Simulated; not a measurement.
# Cd2Mo2, LDA: a self-consistent calculation at fixed positions

Program: an electronic-structure code (development build), plane waves with its own PAW datasets. The cell is a known structure type with other elements put in, at an estimated volume. It was generated, and needn't be a real material.

## Input

Lengths are in Å, energies in eV and positions fractional. Keys for the starting density, mixing and convergence are left out.

```yaml
crystal:
  lattice:
    - [0.0, 2.68827386, 2.68827386]
    - [2.68827386, 0.0, 2.68827386]
    - [5.37654772, 5.37654772, 0.0]
  atoms:
    - { symbol: Cd, position: [0.5, 0.5, 0.25] }
    - { symbol: Cd, position: [0.5, 0.5, 0.75] }
    - { symbol: Mo, position: [0.0, 0.0, 0.0], spin: 2, spin_axis: [0.1203, 0.98978, 0.07655] }
    - { symbol: Mo, position: [0.0, 0.0, 0.5], spin: 2, spin_axis: [0.14743, 0.98663, 0.06943] }
kpoints:
  mp_grid: { grid: [6, 6, 3], shift: [0.0, 0.0, 0.5] }
magnetization:
  noncollinear: true
  spin_orbit: false
scf:
  occupations: { method: fermi_dirac }
hamiltonian:
  pseudopotentials: { kind: paw }
  xc: lda
basis:
  ecutwfc: 420
```

## Result

- Free energy: -25915.5066 eV per cell, -6478.8767 eV per atom (its zero depends on the PAW datasets)
- Energy extrapolated to zero smearing: -25915.4377 eV per cell
- Valence electrons: 68
- k-points at the start of the run: 108 (the crystal's symmetry wasn't imposed)
- Spin: spinor wavefunctions, with every site's spin moment under 0.01 μB

Electrons near each atom are the smooth valence density's integral over a sphere (radii in Å: Cd 1.40, Mo 1.40). The spheres may overlap, only waves up to 11 Å⁻¹ are summed, and the values aren't ionic charges.

| Atom | Electrons |
|---|---|
| Cd 1 | 19.20 |
| Cd 2 | 19.20 |
| Mo 3 | 12.44 |
| Mo 4 | 12.44 |

Long-wave Fourier components of the smooth valence density, as its integral over the cell times exp(-iG·r), in electrons:

| h k l | d, Å | Re | Im |
|---|---|---|---|
| 0 0 2 | 3.104 | -11.7 | 0.00 |
| 0 1 0 | 3.104 | -11.7 | 0.00 |
| 1 0 0 | 3.104 | -11.7 | 0.00 |
| 1 1 2 | 3.104 | -11.7 | 0.00 |
| 0 1 2 | 2.688 | 38.2 | 0.00 |
| 1 0 2 | 2.688 | 38.2 | 0.00 |
| 1 1 0 | 2.688 | 38.2 | 0.00 |
| 0 1 -2 | 1.901 | 25.2 | 0.00 |
| 1 2 2 | 1.901 | 25.2 | 0.00 |
| 1 0 -2 | 1.901 | 25.2 | 0.00 |
| 1 1 4 | 1.901 | 25.2 | 0.00 |
| 1 -1 0 | 1.901 | 25.2 | 0.00 |
| 2 1 2 | 1.901 | 25.2 | 0.00 |
| 0 1 4 | 1.621 | -7.81 | 0.00 |

This state isn't known to be the ground state.
